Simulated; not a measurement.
# Cd2O2Br2H2, a composed functional: a self-consistent calculation at fixed positions

Program: an electronic-structure code (development build), plane waves with its own PAW datasets. The cell is a known structure type with other elements put in, then strained and with its atoms displaced. It was generated, and needn't be a real material.

## Input

Lengths are in Å, energies in eV and positions fractional. Keys for the starting density, mixing and convergence are left out.

```yaml
crystal:
  lattice:
    - [3.84125, 0.000108, 0.00515]
    - [-1.920532, 3.325928, 0.000217]
    - [0.014377, 0.009001, 10.729464]
  atoms:
    - { symbol: Cd, position: [0.318252, 0.681021, 0.01308] }
    - { symbol: Cd, position: [0.682483, 0.337832, 0.507899] }
    - { symbol: O, position: [0.98716, 0.971321, 0.095537] }
    - { symbol: O, position: [0.016418, 0.005105, 0.591309] }
    - { symbol: Br, position: [0.330571, 0.682231, 0.335136] }
    - { symbol: Br, position: [0.676777, 0.323912, 0.8441] }
    - { symbol: H, position: [0.000232, 0.998124, 0.179947] }
    - { symbol: H, position: [0.006895, 0.992698, 0.680434] }
kpoints:
  mp_grid: { grid: [4, 4, 1], shift: [0, 0, 0] }
magnetization:
  spin_polarized: false
scf:
  occupations: { method: fermi_dirac }
hamiltonian:
  pseudopotentials: { kind: paw }
  xc:
    exchange: hjs_pbesol
    correlation: pbesol
    exx: { coeff: 0.285, omega: 0.165 }
basis:
  ecutwfc: 420
```

## Result

The hybrid ran on the mesh above. Its free energy and density were then corrected to a 5×5×2 mesh, by adding the change that a PBEsol run showed between the two meshes.

- Free energy: -23087.7949 eV per cell, -2885.9744 eV per atom (its zero depends on the PAW datasets)
- Valence electrons: 68
- k-points at the start of the run: 10
- Spin: not polarised

Electrons near each atom are the smooth valence density's integral over a sphere (radii in Å: Cd 1.40, O 0.95, Br 1.40, H 0.66). The spheres may overlap, only waves up to 11 Å⁻¹ are summed, and the values aren't ionic charges.

| Atom | Electrons |
|---|---|
| Cd 1 | 18.50 |
| Cd 2 | 18.46 |
| O 3 | 5.86 |
| O 4 | 5.80 |
| Br 5 | 6.10 |
| Br 6 | 6.10 |
| H 7 | 1.22 |
| H 8 | 1.08 |

Long-wave Fourier components of the smooth valence density, as its integral over the cell times exp(-iG·r), in electrons:

| h k l | d, Å | Re | Im |
|---|---|---|---|
| 0 0 1 | 10.729 | 0.19 | -0.95 |
| 0 0 2 | 5.365 | 32.9 | -6.30 |
| 0 0 3 | 3.576 | -0.60 | -0.73 |
| 1 0 0 | 3.326 | -4.29 | -0.03 |
| 1 -1 0 | 3.326 | -10.7 | -1.85 |
| 0 1 0 | 3.326 | -5.78 | 1.60 |
| 1 0 1 | 3.180 | -5.98 | -21.3 |
| 1 -1 1 | 3.179 | 4.23 | 19.5 |
| 0 1 1 | 3.178 | 8.20 | 22.2 |
| 1 -1 -1 | 3.176 | -7.03 | 18.9 |
| 0 1 -1 | 3.175 | -5.76 | 22.1 |
| 1 0 -1 | 3.175 | 5.78 | -21.8 |
| 1 0 2 | 2.831 | -7.82 | -9.22 |
| 0 1 2 | 2.829 | -6.87 | -8.59 |

This state isn't known to be the ground state.
